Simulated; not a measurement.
# Se2InLi, a composed functional: a self-consistent calculation at fixed positions

Program: an electronic-structure code (development build), plane waves with its own PAW datasets. The cell is a known structure type with other elements put in, at an estimated volume. It was generated, and needn't be a real material.

## Input

Lengths are in Å, energies in eV and positions fractional. Keys for the starting density, mixing and convergence are left out.

```yaml
crystal:
  lattice:
    - [4.487868, 0.0, 0.0]
    - [-2.243934, 3.886608, 0.0]
    - [0.0, 0.0, 7.106877]
  atoms:
    - { symbol: Se, position: [0.6667, 0.3333, 0.1275] }
    - { symbol: Se, position: [0.3333, 0.6667, 0.6173] }
    - { symbol: In, position: [0.3333, 0.6667, 0.0] }
    - { symbol: Li, position: [0.0, 0.0, 0.4004] }
kpoints:
  mp_grid: { grid: [3, 3, 2], shift: [0, 0, 0] }
magnetization:
  spin_polarized: false
scf:
  occupations: { method: methfessel_paxton, width: 0.1314 }
hamiltonian:
  pseudopotentials: { kind: paw }
  xc:
    exchange: hjs_pbesol
    correlation: pbesol
    exx: { coeff: 0.227, omega: 0.193 }
basis:
  ecutwfc: 420
```

## Result

The hybrid ran on the mesh above. Its free energy and density were then corrected to a 5×5×3 mesh, by adding the change that a PBEsol run showed between the two meshes.

- Free energy: -16626.1950 eV per cell, -4156.5487 eV per atom (its zero depends on the PAW datasets)
- Valence electrons: 48
- k-points at the start of the run: 8
- Spin: not polarised

Electrons near each atom are the smooth valence density's integral over a sphere (radii in Å: Se 1.40, In 1.40, Li 1.40). The spheres may overlap, only waves up to 11 Å⁻¹ are summed, and the values aren't ionic charges.

| Atom | Electrons |
|---|---|
| Se 1 | 14.98 |
| Se 2 | 14.83 |
| In 3 | 11.28 |
| Li 4 | 2.27 |

Long-wave Fourier components of the smooth valence density, as the integral over the cell of the density times exp(-iG·r), in electrons:

| h k l | d, Å | Re | Im |
|---|---|---|---|
| 0 0 1 | 7.107 | 8.51 | -1.94 |
| 0 1 0 | 3.887 | -15.1 | 7.74 |
| 1 0 0 | 3.887 | -15.1 | -7.74 |
| 1 -1 0 | 3.887 | -15.1 | 7.74 |
| 0 0 2 | 3.553 | 9.93 | -22.2 |
| 0 1 1 | 3.410 | -19.6 | -8.20 |
| 0 1 -1 | 3.410 | 8.68 | -6.62 |
| 1 0 1 | 3.410 | 8.68 | 6.62 |
| 1 0 -1 | 3.410 | -19.6 | 8.20 |
| 1 -1 1 | 3.410 | -19.6 | -8.20 |
| 1 -1 -1 | 3.410 | 8.67 | -6.61 |
| 0 1 2 | 2.623 | -3.15 | 18.2 |
| 0 1 -2 | 2.623 | -3.08 | -4.57 |
| 1 0 2 | 2.623 | -3.08 | 4.57 |

This state isn't known to be the ground state.
